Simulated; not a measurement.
# Y4Ru8, r2SCAN: a self-consistent calculation at fixed positions

Program: an electronic-structure code (development build), plane waves with its own PAW datasets. The cell is a known structure type with other elements put in, at an estimated volume. It was generated, and needn't be a real material.

## Input

Lengths are in Å, energies in eV and positions fractional. Keys for the starting density, mixing and convergence are left out.

```yaml
crystal:
  lattice:
    - [5.494235, 0.0, 0.0]
    - [-2.747117, 4.75815, 0.0]
    - [0.0, 0.0, 9.093647]
  atoms:
    - { symbol: "Y", position: [0.3333, 0.6667, 0.058] }
    - { symbol: "Y", position: [0.6666, 0.3333, 0.558] }
    - { symbol: "Y", position: [0.3333, 0.6667, 0.442] }
    - { symbol: "Y", position: [0.6667, 0.3334, 0.942] }
    - { symbol: Ru, position: [0.833, 0.666, 0.25] }
    - { symbol: Ru, position: [0.167, 0.833, 0.75] }
    - { symbol: Ru, position: [0.334, 0.167, 0.25] }
    - { symbol: Ru, position: [0.167, 0.334, 0.75] }
    - { symbol: Ru, position: [0.833, 0.167, 0.25] }
    - { symbol: Ru, position: [0.666, 0.833, 0.75] }
    - { symbol: Ru, position: [0.0, 0.0, 0.0] }
    - { symbol: Ru, position: [0.0, 0.0, 0.5] }
kpoints:
  mp_grid: { grid: [4, 4, 2], shift: [0.0, 0.0, 0.0] }
magnetization:
  spin_polarized: false
scf:
  occupations: { method: gaussian, width: 0.0784 }
  lower_state_search: "off"
hamiltonian:
  pseudopotentials: { kind: paw }
  xc: r2scan
basis:
  ecutwfc: 500
```

## Result

- Free energy: -62566.6664 eV per cell, -5213.8889 eV per atom (its zero depends on the PAW datasets)
- Energy extrapolated to zero smearing: -62566.6383 eV per cell
- Valence electrons: 172
- k-points at the start of the run: 14
- Spin: not polarised

Electrons near each atom are the smooth valence density's integral over a sphere (radii in Å: Y 1.40, Ru 1.40). The spheres may overlap, only waves up to 11 Å⁻¹ are summed, and the values aren't ionic charges.

| Atom | Electrons |
|---|---|
| Y 1 | 8.83 |
| Y 2 | 8.83 |
| Y 3 | 8.83 |
| Y 4 | 8.83 |
| Ru 5 | 15.03 |
| Ru 6 | 15.03 |
| Ru 7 | 15.03 |
| Ru 8 | 15.03 |
| Ru 9 | 15.03 |
| Ru 10 | 15.03 |
| Ru 11 | 15.04 |
| Ru 12 | 15.04 |

Long-wave Fourier components of the smooth valence density, as its integral over the cell times exp(-iG·r), in electrons:

| h k l | d, Å | Re | Im |
|---|---|---|---|
| 0 1 0 | 4.758 | 23.1 | 0.00 |
| 1 0 0 | 4.758 | 23.1 | 0.00 |
| 1 -1 0 | 4.758 | 23.0 | 0.00 |
| 0 0 2 | 4.547 | -28.2 | 0.00 |
| 0 1 1 | 4.216 | -12.4 | 0.00 |
| 0 1 -1 | 4.216 | 12.4 | 0.00 |
| 1 0 1 | 4.216 | 12.4 | 0.00 |
| 1 0 -1 | 4.216 | -12.4 | 0.00 |
| 1 -1 1 | 4.216 | -12.4 | 0.00 |
| 1 -1 -1 | 4.216 | 12.4 | 0.00 |
| 0 1 2 | 3.287 | 2.15 | 0.00 |
| 0 1 -2 | 3.287 | 2.15 | 0.00 |
| 1 0 2 | 3.287 | 2.15 | 0.00 |
| 1 0 -2 | 3.287 | 2.15 | 0.00 |

This state isn't known to be the ground state.
